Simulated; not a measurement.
# O6Pb2Ti2, r2SCAN +U: a self-consistent calculation at fixed positions

Program: an electronic-structure code (development build), plane waves with its own PAW datasets. The cell matches entry 1521255 of the Crystallography Open Database, at 1.000 times its volume per atom.

## Input

Lengths are in Å, energies in eV and positions fractional. Keys for the starting density, mixing and convergence are left out.

```yaml
crystal:
  lattice:
    - [3.9039, 3.9039, 0.0]
    - [3.9039, -3.9039, 0.0]
    - [0.0, 0.0, 4.1348]
  atoms:
    - { symbol: O, position: [0.25, 0.25, 0.613] }
    - { symbol: O, position: [0.75, 0.75, 0.613] }
    - { symbol: O, position: [0.25, 0.75, 0.613] }
    - { symbol: O, position: [0.75, 0.25, 0.613] }
    - { symbol: O, position: [0.0, 0.5, 0.1339] }
    - { symbol: O, position: [0.5, 0.0, 0.1339] }
    - { symbol: Pb, position: [0.0, 0.0, 0.0] }
    - { symbol: Pb, position: [0.5, 0.5, 0.0] }
    - { symbol: Ti, position: [0.0, 0.5, 0.5281] }
    - { symbol: Ti, position: [0.5, 0.0, 0.5281] }
kpoints:
  mp_grid: { grid: [3, 3, 4], shift: [0.5, 0.5, 0.0] }
magnetization:
  spin_polarized: true
scf:
  occupations: { method: fermi_dirac }
hamiltonian:
  pseudopotentials: { kind: paw }
  xc: r2scan
  hubbard:
    projectors: all-electron-ortho-atomic
    sites: [{ species: Ti, l: d, u_eff: 5.94 }]
    double_counting: amf
basis:
  ecutwfc: 500
```

## Result

- Free energy: -32271.4999 eV per cell, -3227.1500 eV per atom (its zero depends on the PAW datasets)
- Energy extrapolated to zero smearing: -32271.4999 eV per cell
- Valence electrons: 88
- k-points at the start of the run: 9
- Spin: collinear, with every site's spin moment under 0.01 μB

Electrons near each atom are the smooth valence density's integral over a sphere (radii in Å: O 0.95, Pb 1.40, Ti 1.40). The spheres may overlap, only waves up to 11 Å⁻¹ are summed, and the values aren't ionic charges.

| Atom | Electrons |
|---|---|
| O 1 | 5.75 |
| O 2 | 5.75 |
| O 3 | 5.75 |
| O 4 | 5.75 |
| O 5 | 5.84 |
| O 6 | 5.84 |
| Pb 7 | 11.82 |
| Pb 8 | 11.82 |
| Ti 9 | 12.48 |
| Ti 10 | 12.48 |

Long-wave Fourier components of the smooth valence density, as its integral over the cell times exp(-iG·r), in electrons:

| h k l | d, Å | Re | Im |
|---|---|---|---|
| 0 0 1 | 4.135 | -7.04 | 8.84 |
| 1 1 0 | 3.904 | -8.66 | 0.00 |
| 1 -1 0 | 3.904 | -8.66 | 0.00 |
| 1 1 1 | 2.839 | 21.8 | 4.05 |
| 1 1 -1 | 2.839 | 21.8 | -4.05 |
| 1 -1 1 | 2.839 | 21.8 | 4.05 |
| 1 -1 -1 | 2.839 | 21.8 | -4.05 |
| 0 2 0 | 2.760 | 18.5 | 0.00 |
| 2 0 0 | 2.760 | 18.5 | 0.00 |
| 0 2 1 | 2.296 | 15.5 | -13.0 |
| 0 2 -1 | 2.296 | 15.5 | 13.0 |
| 2 0 1 | 2.296 | 15.5 | -13.0 |
| 2 0 -1 | 2.296 | 15.5 | 13.0 |
| 0 0 2 | 2.067 | 19.5 | -22.5 |

This state isn't known to be the ground state.
